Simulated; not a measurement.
# PrNiSb, LDA: a self-consistent calculation at fixed positions

Program: an electronic-structure code (development build), plane waves with its own PAW datasets. The cell is a known structure type with other elements put in, at an estimated volume. It was generated, and needn't be a real material.

## Input

Lengths are in Å, energies in eV and positions fractional. Keys for the starting density, mixing and convergence are left out.

```yaml
crystal:
  lattice:
    - [0.0, 3.27516568, 3.27516568]
    - [3.27516568, 0.0, 3.27516568]
    - [3.27516568, 3.27516568, 0.0]
  atoms:
    - { symbol: Pr, position: [0.5, 0.5, 0.5], spin: 2, spin_axis: [0.53452, 0.80178, 0.26726] }
    - { symbol: Ni, position: [0.25, 0.25, 0.25], spin: 2, spin_axis: [-0.8165, -0.40825, 0.40825] }
    - { symbol: Sb, position: [0.0, 0.0, 0.0] }
kpoints:
  mp_grid: { grid: [5, 5, 5], shift: [0.0, 0.0, 0.0] }
magnetization:
  noncollinear: true
  spin_orbit: false
scf:
  occupations: { method: fermi_dirac }
hamiltonian:
  pseudopotentials: { kind: paw }
  xc: lda
basis:
  ecutwfc: 420
```

## Result

- Free energy: -18863.5729 eV per cell, -6287.8576 eV per atom (its zero depends on the PAW datasets)
- Energy extrapolated to zero smearing: -18863.4123 eV per cell
- Valence electrons: 46
- k-points at the start of the run: 10
- Spin: spinor wavefunctions
- Total spin moment of the cell: about (1.1, 1.6, 0.4) μB

Electrons near each atom are the smooth valence density's integral over a sphere (radii in Å: Pr 1.40, Ni 1.38, Sb 1.40). The spheres may overlap, only waves up to 11 Å⁻¹ are summed, and the values aren't ionic charges. The spin moments are the program's own, under a smooth weight round each atom that overlaps its neighbours', so an atom can show some of a neighbour's spin and they needn't add up to the total.

| Atom | Electrons | Spin moment (x, y, z), μB |
|---|---|---|
| Pr 1 | 10.51 | 1.06, 1.45, 0.39 |
| Ni 2 | 17.64 | -0.06, -0.08, -0.02 |
| Sb 3 | 13.22 | -0.01, -0.01, 0.00 |

Long-wave Fourier components of the smooth valence density, as the integral over the cell of the density times exp(-iG·r), in electrons:

| h k l | d, Å | Re | Im |
|---|---|---|---|
| 0 0 1 | 3.782 | 3.12 | -15.0 |
| 0 1 0 | 3.782 | 3.12 | -15.0 |
| 1 0 0 | 3.782 | 3.12 | -15.0 |
| 1 1 1 | 3.782 | 3.12 | 15.0 |
| 0 1 1 | 3.275 | 1.64 | 0.00 |
| 1 0 1 | 3.275 | 1.64 | 0.00 |
| 1 1 0 | 3.275 | 1.64 | 0.00 |
| 1 2 1 | 2.316 | 22.1 | 0.00 |
| 2 1 1 | 2.316 | 22.1 | 0.00 |
| 0 1 -1 | 2.316 | 22.1 | 0.00 |
| 1 0 -1 | 2.316 | 22.1 | 0.00 |
| 1 1 2 | 2.316 | 22.1 | 0.00 |
| 1 -1 0 | 2.316 | 22.1 | 0.00 |
| 0 1 2 | 1.975 | 3.38 | 10.3 |

This state isn't known to be the ground state. An open f shell has many self-consistent states, and a run often ends in a higher one.
